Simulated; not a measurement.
# Pb2Ca4Rh8, a composed functional: a self-consistent calculation at fixed positions

Program: an electronic-structure code (development build), plane waves with its own PAW datasets. The cell is a known structure type with other elements put in, at an estimated volume. It was generated, and needn't be a real material.

## Input

Lengths are in Å, energies in eV and positions fractional. Keys for the starting density, mixing and convergence are left out.

```yaml
crystal:
  lattice:
    - [6.11414805, 0.0, 0.0]
    - [0.0, 10.23847263, 0.0]
    - [0.0, 0.0, 3.53827983]
  atoms:
    - { symbol: Pb, position: [0.0, 0.0, 0.0] }
    - { symbol: Pb, position: [0.5, 0.5, 0.0] }
    - { symbol: Ca, position: [0.073, 0.3175, 0.5] }
    - { symbol: Ca, position: [0.927, 0.6825, 0.5] }
    - { symbol: Ca, position: [0.573, 0.1825, 0.5] }
    - { symbol: Ca, position: [0.427, 0.8175, 0.5] }
    - { symbol: Rh, position: [0.2379, 0.0492, 0.5] }
    - { symbol: Rh, position: [0.7621, 0.9508, 0.5] }
    - { symbol: Rh, position: [0.7379, 0.4508, 0.5] }
    - { symbol: Rh, position: [0.2621, 0.5492, 0.5] }
    - { symbol: Rh, position: [0.3611, 0.3009, 0.0] }
    - { symbol: Rh, position: [0.6389, 0.6991, 0.0] }
    - { symbol: Rh, position: [0.8611, 0.1991, 0.0] }
    - { symbol: Rh, position: [0.1389, 0.8009, 0.0] }
kpoints:
  mp_grid: { grid: [3, 2, 5], shift: [0.0, 0.0, 0.0] }
magnetization:
  spin_polarized: false
scf:
  occupations: { method: fermi_dirac, width: 0.014 }
  lower_state_search: "off"
hamiltonian:
  pseudopotentials: { kind: paw }
  xc: { exchange: slater, correlation: lyp }
basis:
  ecutwfc: 420
```

## Result

- Free energy: -79778.6717 eV per cell, -5698.4766 eV per atom (its zero depends on the PAW datasets)
- Energy extrapolated to zero smearing: -79778.6682 eV per cell
- Valence electrons: 204
- k-points at the start of the run: 12
- Spin: not polarised

Electrons near each atom are the smooth valence density's integral over a sphere (radii in Å: Pb 1.40, Ca 1.40, Rh 1.40). The spheres may overlap, only waves up to 11 Å⁻¹ are summed, and the values aren't ionic charges.

| Atom | Electrons |
|---|---|
| Pb 1 | 13.58 |
| Pb 2 | 13.58 |
| Ca 3 | 9.35 |
| Ca 4 | 9.35 |
| Ca 5 | 9.35 |
| Ca 6 | 9.35 |
| Rh 7 | 16.68 |
| Rh 8 | 16.68 |
| Rh 9 | 16.68 |
| Rh 10 | 16.68 |
| Rh 11 | 16.79 |
| Rh 12 | 16.79 |
| Rh 13 | 16.79 |
| Rh 14 | 16.79 |

Long-wave Fourier components of the smooth valence density, as its integral over the cell times exp(-iG·r), in electrons:

| h k l | d, Å | Re | Im |
|---|---|---|---|
| 1 1 0 | 5.249 | 26.3 | 0.00 |
| 1 -1 0 | 5.249 | 26.3 | 0.00 |
| 0 2 0 | 5.119 | 1.62 | 0.00 |
| 1 2 0 | 3.925 | 3.10 | 0.00 |
| 1 -2 0 | 3.925 | -3.10 | 0.00 |
| 0 0 1 | 3.538 | -8.43 | 0.00 |
| 2 0 0 | 3.057 | -21.5 | 0.00 |
| 1 3 0 | 2.980 | 13.5 | 0.00 |
| 1 -3 0 | 2.980 | 13.5 | 0.00 |
| 1 1 1 | 2.934 | 28.2 | 0.00 |
| 1 1 -1 | 2.934 | 28.2 | 0.00 |
| 1 -1 1 | 2.934 | 28.2 | 0.00 |
| 1 -1 -1 | 2.934 | 28.2 | 0.00 |
| 2 1 0 | 2.929 | 21.4 | 0.00 |

This state isn't known to be the ground state.
